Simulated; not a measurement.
# CsCd4As3, r2SCAN: a self-consistent calculation at fixed positions

Program: an electronic-structure code (development build), plane waves with its own PAW datasets. The cell is a slab in vacuum. It was generated, and needn't be a real material.

## Input

Lengths are in Å, energies in eV and positions fractional. Keys for the starting density, mixing and convergence are left out.

```yaml
crystal:
  lattice:
    - [6.442423, 0.0, 0.0]
    - [-0.066498, -10.752715, 0.0]
    - [0.0, 0.0, 18.86054295]
  atoms:
    - { symbol: Cs, position: [0.619418, 0.507752, 0.54356366] }
    - { symbol: Cd, position: [0.896792, 0.173232, 0.46176052] }
    - { symbol: Cd, position: [0.400161, 0.19381, 0.45825577] }
    - { symbol: Cd, position: [0.865217, 0.849132, 0.45067632] }
    - { symbol: Cd, position: [0.38676, 0.846988, 0.4667527] }
    - { symbol: As, position: [0.135114, 0.289343, 0.54582466] }
    - { symbol: As, position: [0.093674, 0.68909, 0.54855993] }
    - { symbol: As, position: [0.646355, 0.000234, 0.54932369] }
kpoints:
  mp_grid: { grid: [3, 2, 1], shift: [0.5, 0.0, 0.0] }
magnetization:
  spin_polarized: false
scf:
  occupations: { method: fermi_dirac }
  lower_state_search: "off"
hamiltonian:
  pseudopotentials: { kind: paw }
  xc: r2scan
efield:
  axis: 3
  dipole_correction: true
  amplitude: -0.132
basis:
  ecutwfc: 500
```

## Result

- Free energy: -53347.8052 eV per cell, -6668.4756 eV per atom (its zero depends on the PAW datasets)
- Energy extrapolated to zero smearing: -53347.6925 eV per cell
- Valence electrons: 134
- k-points at the start of the run: 4
- Spin: not polarised

Electrons near each atom are the smooth valence density's integral over a sphere (radii in Å: Cs 1.40, Cd 1.40, As 1.40). The spheres may overlap, only waves up to 11 Å⁻¹ are summed, and the values aren't ionic charges.

| Atom | Electrons |
|---|---|
| Cs 1 | 6.68 |
| Cd 2 | 18.66 |
| Cd 3 | 18.63 |
| Cd 4 | 18.57 |
| Cd 5 | 18.57 |
| As 6 | 13.87 |
| As 7 | 13.68 |
| As 8 | 13.71 |

Long-wave Fourier components of the smooth valence density, as its integral over the cell times exp(-iG·r), in electrons:

| h k l | d, Å | Re | Im |
|---|---|---|---|
| 0 0 1 | 18.860 | -127 | -4.26 |
| 0 1 0 | 10.753 | 35.3 | -3.92 |
| 0 0 2 | 9.430 | 109 | 8.50 |
| 0 1 1 | 9.341 | -34.7 | -5.69 |
| 0 1 -1 | 9.341 | -32.9 | 13.5 |
| 0 1 2 | 7.090 | 31.1 | 14.0 |
| 0 1 -2 | 7.090 | 27.8 | -21.8 |
| 1 0 0 | 6.442 | 5.45 | -0.54 |
| 0 0 3 | 6.287 | -81.6 | -12.6 |
| 1 0 1 | 6.096 | -2.68 | 2.56 |
| 1 0 -1 | 6.096 | -7.20 | -0.92 |
| 1 -1 0 | 5.542 | -4.56 | 12.9 |
| 1 1 0 | 5.511 | -13.6 | 15.0 |
| 0 1 3 | 5.427 | -25.2 | -20.0 |

This state isn't known to be the ground state.
